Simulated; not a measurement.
# SiGe2N, PBE: a self-consistent calculation at fixed positions

Program: an electronic-structure code (development build), plane waves with its own PAW datasets. The cell is a known structure type with other elements put in, at an estimated volume. It was generated, and needn't be a real material.

## Input

Lengths are in Å, energies in eV and positions fractional. Keys for the starting density, mixing and convergence are left out.

```yaml
crystal:
  lattice:
    - [3.280977, 0.0, 0.0]
    - [0.0, 3.247752, 0.0]
    - [0.0, 0.0, 4.655535]
  atoms:
    - { symbol: Si, position: [0.5, 0.0, 0.124] }
    - { symbol: Ge, position: [0.0, 0.0, 0.866] }
    - { symbol: Ge, position: [0.0, 0.5, 0.631] }
    - { symbol: "N", position: [0.5, 0.5, 0.38] }
kpoints:
  mp_grid: { grid: [6, 6, 4], shift: [0.5, 0.0, 0.0] }
magnetization:
  spin_polarized: false
scf:
  occupations: { method: fermi_dirac }
  lower_state_search: "off"
hamiltonian:
  pseudopotentials: { kind: paw }
  xc: pbe
basis:
  ecutwfc: 420
```

## Result

- Free energy: -9603.0667 eV per cell, -2400.7667 eV per atom (its zero depends on the PAW datasets)
- Energy extrapolated to zero smearing: -9603.0493 eV per cell
- Valence electrons: 37
- k-points at the start of the run: 36
- Spin: not polarised

Electrons near each atom are the smooth valence density's integral over a sphere (radii in Å: Si 1.40, Ge 1.40, N 1.02). The spheres may overlap, only waves up to 11 Å⁻¹ are summed, and the values aren't ionic charges.

| Atom | Electrons |
|---|---|
| Si 1 | 4.35 |
| Ge 2 | 14.95 |
| Ge 3 | 14.35 |
| N 4 | 4.92 |

Long-wave Fourier components of the smooth valence density, as its integral over the cell times exp(-iG·r), in electrons:

| h k l | d, Å | Re | Im |
|---|---|---|---|
| 0 0 1 | 4.655 | -1.45 | 12.9 |
| 1 0 0 | 3.281 | 15.5 | 0.00 |
| 0 1 0 | 3.248 | -2.13 | 0.00 |
| 1 0 1 | 2.682 | 1.62 | 16.1 |
| 1 0 -1 | 2.682 | 1.62 | -16.1 |
| 0 1 1 | 2.664 | 15.0 | 1.78 |
| 0 1 -1 | 2.664 | 15.0 | -1.78 |
| 0 0 2 | 2.328 | -1.34 | 2.26 |
| 1 1 0 | 2.308 | 2.32 | 0.00 |
| 1 -1 0 | 2.308 | 2.32 | 0.00 |
| 1 1 1 | 2.068 | 8.39 | -1.36 |
| 1 1 -1 | 2.068 | 8.39 | 1.36 |
| 1 -1 1 | 2.068 | 8.39 | -1.36 |
| 1 -1 -1 | 2.068 | 8.39 | 1.36 |

This state isn't known to be the ground state.
